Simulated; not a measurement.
# SrFeO2, r2SCAN +U: a self-consistent calculation at fixed positions

Program: an electronic-structure code (development build), plane waves with its own PAW datasets. The cell is strained, with displaced atoms. It was generated, and needn't be a real material.

## Input

Lengths are in Å, energies in eV and positions fractional. Keys for the starting density, mixing and convergence are left out.

```yaml
crystal:
  lattice:
    - [4.132336, -0.102987, -0.011015]
    - [-0.102987, 3.964447, 0.000984]
    - [-0.00959, 0.000857, 3.510702]
  atoms:
    - { symbol: Sr, position: [0.465703, 0.514797, 0.487212] }
    - { symbol: Fe, position: [0.005434, 0.035764, 0.015943] }
    - { symbol: O, position: [0.482153, 0.999634, 0.95257] }
    - { symbol: O, position: [0.001488, 0.462888, 0.96926] }
kpoints:
  mp_grid: { grid: [4, 5, 5], shift: [0.5, 0.5, 0.0] }
magnetization:
  spin_polarized: true
scf:
  occupations: { method: fermi_dirac }
hamiltonian:
  pseudopotentials: { kind: paw }
  xc: r2scan
  hubbard:
    projectors: all-electron-ortho-atomic
    sites: [{ species: Fe, l: d, u: 2.37, j: 0.47 }]
basis:
  ecutwfc: 500
```

## Result

- Free energy: -9180.4515 eV per cell, -2295.1129 eV per atom (its zero depends on the PAW datasets)
- Energy extrapolated to zero smearing: -9180.4500 eV per cell
- Valence electrons: 38
- k-points at the start of the run: 50
- Spin: collinear
- Total spin moment of the cell: about 4.0 μB

Electrons near each atom are the smooth valence density's integral over a sphere (radii in Å: Sr 1.40, Fe 1.40, O 0.95). The spheres may overlap, only waves up to 11 Å⁻¹ are summed, and the values aren't ionic charges. The spin moments are the program's own, from other spheres that don't overlap.

| Atom | Electrons | Spin moment, μB |
|---|---|---|
| Sr 1 | 8.08 | 0.00 |
| Fe 2 | 16.04 | 3.05 |
| O 3 | 5.70 | 0.15 |
| O 4 | 5.79 | 0.16 |

Eigenvalues of the Hubbard occupation matrices (spin up; spin down):

- Fe 2 3d: 0.94 0.99 0.99 1.00 1.00; 0.04 0.08 0.13 0.22 0.85

Long-wave Fourier components of the smooth valence density, as the integral over the cell of the density times exp(-iG·r), in electrons:

| h k l | d, Å | Re | Im |
|---|---|---|---|
| 1 0 0 | 4.128 | 6.80 | -2.47 |
| 0 1 0 | 3.961 | 6.54 | -3.53 |
| 0 0 1 | 3.511 | 16.3 | 0.78 |
| 1 -1 0 | 2.933 | 6.44 | 4.13 |
| 1 1 0 | 2.788 | 6.19 | -3.79 |
| 1 0 -1 | 2.682 | 14.5 | 1.17 |
| 1 0 1 | 2.667 | 14.5 | -1.15 |
| 0 1 1 | 2.627 | 13.9 | -3.84 |
| 0 1 -1 | 2.627 | 14.0 | -3.33 |
| 1 -1 -1 | 2.256 | -0.72 | 4.17 |
| 1 -1 1 | 2.247 | -0.28 | -1.52 |
| 1 1 -1 | 2.187 | -0.60 | -1.04 |
| 1 1 1 | 2.180 | -0.52 | -6.50 |
| 2 0 0 | 2.064 | 17.3 | 1.08 |

This state isn't known to be the ground state.
